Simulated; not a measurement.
# Tl2Se4Al2NiSi3P4, PBE: a self-consistent calculation at fixed positions

Program: an electronic-structure code (development build), plane waves with its own PAW datasets. The cell is a stack of two films. It was generated, and needn't be a real material.

## Input

Lengths are in Å, energies in eV and positions fractional. Keys for the starting density, mixing and convergence are left out.

```yaml
crystal:
  lattice:
    - [6.380627, 0.013799, 0.030133]
    - [-1.820123, -6.228177, -0.043482]
    - [0.041284, 0.050005, 8.72341]
  atoms:
    - { symbol: Tl, position: [0.636165, 0.710521, 0.142921] }
    - { symbol: Tl, position: [0.45504, 0.875123, 0.452117] }
    - { symbol: Se, position: [0.287777, 0.343061, 0.393728] }
    - { symbol: Se, position: [0.17751, 0.81712, 0.083764] }
    - { symbol: Se, position: [0.787588, 0.238353, 0.196827] }
    - { symbol: Se, position: [0.919341, 0.732277, 0.493341] }
    - { symbol: Al, position: [0.949026, 0.379139, 0.450351] }
    - { symbol: Al, position: [0.124564, 0.17721, 0.132495] }
    - { symbol: Ni, position: [0.281983, 0.248223, 0.694506] }
    - { symbol: Si, position: [0.779176, 0.734927, 0.709713] }
    - { symbol: P, position: [0.168644, 0.359152, 0.886985] }
    - { symbol: P, position: [0.144799, 0.864688, 0.678392] }
    - { symbol: P, position: [0.660617, 0.870934, 0.917087] }
    - { symbol: P, position: [0.641819, 0.390025, 0.68593] }
    - { symbol: Si, position: [0.77153, 0.24086, 0.880958] }
    - { symbol: Si, position: [0.277626, 0.769574, 0.899106] }
kpoints:
  mp_grid: { grid: [3, 3, 2], shift: [0.0, 0.5, 0.0] }
magnetization:
  spin_polarized: false
scf:
  occupations: { method: fermi_dirac }
  lower_state_search: "off"
hamiltonian:
  pseudopotentials: { kind: paw }
  xc: pbe
basis:
  ecutwfc: 420
```

## Result

- Free energy: -56604.4192 eV per cell, -3537.7762 eV per atom (its zero depends on the PAW datasets)
- Energy extrapolated to zero smearing: -56604.3310 eV per cell
- Valence electrons: 146
- k-points at the start of the run: 10
- Spin: not polarised

Electrons near each atom are the smooth valence density's integral over a sphere (radii in Å: Tl 1.40, Se 1.40, Al 1.40, Ni 1.38, Si 1.40, P 1.39). The spheres may overlap, only waves up to 11 Å⁻¹ are summed, and the values aren't ionic charges.

| Atom | Electrons |
|---|---|
| Tl 1 | 11.45 |
| Tl 2 | 11.22 |
| Se 3 | 15.09 |
| Se 4 | 15.61 |
| Se 5 | 15.10 |
| Se 6 | 15.54 |
| Al 7 | 2.19 |
| Al 8 | 2.14 |
| Ni 9 | 17.94 |
| Si 10 | 4.14 |
| P 11 | 4.82 |
| P 12 | 5.00 |
| P 13 | 5.06 |
| P 14 | 4.81 |
| Si 15 | 3.34 |
| Si 16 | 4.71 |

Long-wave Fourier components of the smooth valence density, as its integral over the cell times exp(-iG·r), in electrons:

| h k l | d, Å | Re | Im |
|---|---|---|---|
| 0 0 1 | 8.723 | -11.6 | -10.2 |
| 0 1 0 | 6.224 | 2.01 | 2.53 |
| 1 0 0 | 6.120 | 1.39 | -15.2 |
| 1 -1 0 | 5.152 | 11.3 | -7.48 |
| 0 1 -1 | 5.094 | -1.67 | 5.82 |
| 0 1 1 | 5.040 | 15.0 | 6.31 |
| 1 0 1 | 5.024 | 17.6 | 8.38 |
| 1 0 -1 | 4.996 | -13.8 | 9.03 |
| 1 -1 1 | 4.464 | -6.55 | 26.2 |
| 1 -1 -1 | 4.408 | -30.2 | -9.59 |
| 0 0 2 | 4.361 | 3.54 | -15.7 |
| 1 1 0 | 3.853 | -13.9 | 3.76 |
| 0 1 -2 | 3.591 | -2.38 | 44.5 |
| 1 0 2 | 3.562 | 14.2 | -10.5 |

This state isn't known to be the ground state.
